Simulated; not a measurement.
# ErCl2, r2SCAN: a self-consistent calculation at fixed positions

Program: an electronic-structure code (development build), plane waves with its own PAW datasets. The system is an isolated atom, molecule or cluster in a periodic box.

## Input

Lengths are in Å, energies in eV and positions fractional. Keys for the starting density, mixing and convergence are left out.

```yaml
crystal:
  lattice:
    - [15.550633, 0.0, 0.0]
    - [0.0, 15.550633, 0.0]
    - [0.0, 0.0, 15.550633]
  atoms:
    - { symbol: Er, position: [0.5, 0.5, 0.5], spin: 3 }
    - { symbol: Cl, position: [0.654756885, 0.5, 0.607359574] }
    - { symbol: Cl, position: [0.345243115, 0.5, 0.607359574] }
kpoints:
  mp_grid: { grid: [1, 1, 1], shift: [0.0, 0.0, 0.0] }
magnetization:
  spin_polarized: true
scf:
  occupations: { method: fermi_dirac }
hamiltonian:
  pseudopotentials: { kind: paw }
  xc: r2scan
basis:
  ecutwfc: 500
```

## Result

- Free energy: -14269.0320 eV per cell, -4756.3440 eV per atom (its zero depends on the PAW datasets)
- Energy extrapolated to zero smearing: -14268.9645 eV per cell
- Valence electrons: 36
- k-points at the start of the run: 1 (the crystal's symmetry wasn't imposed)
- Spin: collinear
- Total spin moment of the cell: about 2.8 μB

Electrons near each atom are the smooth valence density's integral over a sphere (radii in Å: Er 1.40, Cl 1.28). The spheres may overlap, only waves up to 11 Å⁻¹ are summed, and the values aren't ionic charges. The spin moments are the program's own, from other spheres that don't overlap.

| Atom | Electrons | Spin moment, μB |
|---|---|---|
| Er 1 | 19.66 | 2.45 |
| Cl 2 | 6.13 | -0.01 |
| Cl 3 | 6.13 | -0.01 |

Long-wave Fourier components of the smooth valence density, as its integral over the cell times exp(-iG·r), in electrons:

| h k l | d, Å | Re | Im |
|---|---|---|---|
| 0 0 1 | 15.551 | -32.0 | 9.11 |
| 0 1 0 | 15.551 | -35.2 | 0.00 |
| 1 0 0 | 15.551 | -28.9 | 0.00 |
| 0 1 1 | 10.996 | 31.4 | -8.83 |
| 0 1 -1 | 10.996 | 31.4 | 8.83 |
| 1 0 1 | 10.996 | 26.5 | -5.03 |
| 1 0 -1 | 10.996 | 26.5 | 5.03 |
| 1 1 0 | 10.996 | 28.3 | 0.00 |
| 1 -1 0 | 10.996 | 28.3 | 0.00 |
| 1 1 1 | 8.978 | -26.0 | 4.88 |
| 1 1 -1 | 8.978 | -26.0 | -4.88 |
| 1 -1 1 | 8.978 | -26.0 | 4.88 |
| 1 -1 -1 | 8.978 | -26.0 | -4.88 |
| 0 0 2 | 7.775 | 22.6 | -13.1 |

This state isn't known to be the ground state.
